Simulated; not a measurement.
# O2Te, PBE: a self-consistent calculation at fixed positions

Program: an electronic-structure code (development build), plane waves with its own PAW datasets. The cell is a known structure type with other elements put in, at an estimated volume. It was generated, and needn't be a real material.

## Input

Lengths are in Å, energies in eV and positions fractional. Keys for the starting density, mixing and convergence are left out.

```yaml
crystal:
  lattice:
    - [0.0, 2.68443, 2.68443]
    - [2.68443, 0.0, 2.68443]
    - [2.68443, 2.68443, 0.0]
  atoms:
    - { symbol: O, position: [0.25, 0.25, 0.25] }
    - { symbol: O, position: [0.75, 0.75, 0.75] }
    - { symbol: Te, position: [0.0, 0.0, 0.0] }
kpoints:
  mp_grid: { grid: [6, 6, 6], shift: [0.0, 0.0, 0.0] }
magnetization:
  spin_polarized: false
scf:
  occupations: { method: fermi_dirac }
  lower_state_search: "off"
hamiltonian:
  pseudopotentials: { kind: paw }
  xc: pbe
basis:
  ecutwfc: 420
```

## Result

- Free energy: -8111.8444 eV per cell, -2703.9481 eV per atom (its zero depends on the PAW datasets)
- Energy extrapolated to zero smearing: -8111.8439 eV per cell
- Valence electrons: 28
- k-points at the start of the run: 16
- Spin: not polarised

Electrons near each atom are the smooth valence density's integral over a sphere (radii in Å: O 0.95, Te 1.40). The spheres may overlap, only waves up to 11 Å⁻¹ are summed, and the values aren't ionic charges.

| Atom | Electrons |
|---|---|
| O 1 | 5.63 |
| O 2 | 5.63 |
| Te 3 | 13.77 |

Long-wave Fourier components of the smooth valence density, as its integral over the cell times exp(-iG·r), in electrons:

| h k l | d, Å | Re | Im |
|---|---|---|---|
| 1 1 1 | 3.100 | 9.48 | 0.00 |
| 0 0 1 | 3.100 | 9.48 | 0.00 |
| 0 1 0 | 3.100 | 9.48 | 0.00 |
| 1 0 0 | 3.100 | 9.48 | 0.00 |
| 0 1 1 | 2.684 | 0.05 | 0.00 |
| 1 0 1 | 2.684 | 0.05 | 0.00 |
| 1 1 0 | 2.684 | 0.05 | 0.00 |
| 1 1 2 | 1.898 | 11.2 | 0.00 |
| 1 2 1 | 1.898 | 11.2 | 0.00 |
| 1 -1 0 | 1.898 | 11.2 | 0.00 |
| 2 1 1 | 1.898 | 11.2 | 0.00 |
| 0 1 -1 | 1.898 | 11.2 | 0.00 |
| 1 0 -1 | 1.898 | 11.2 | 0.00 |
| 1 2 2 | 1.619 | 4.43 | 0.00 |

This state isn't known to be the ground state.
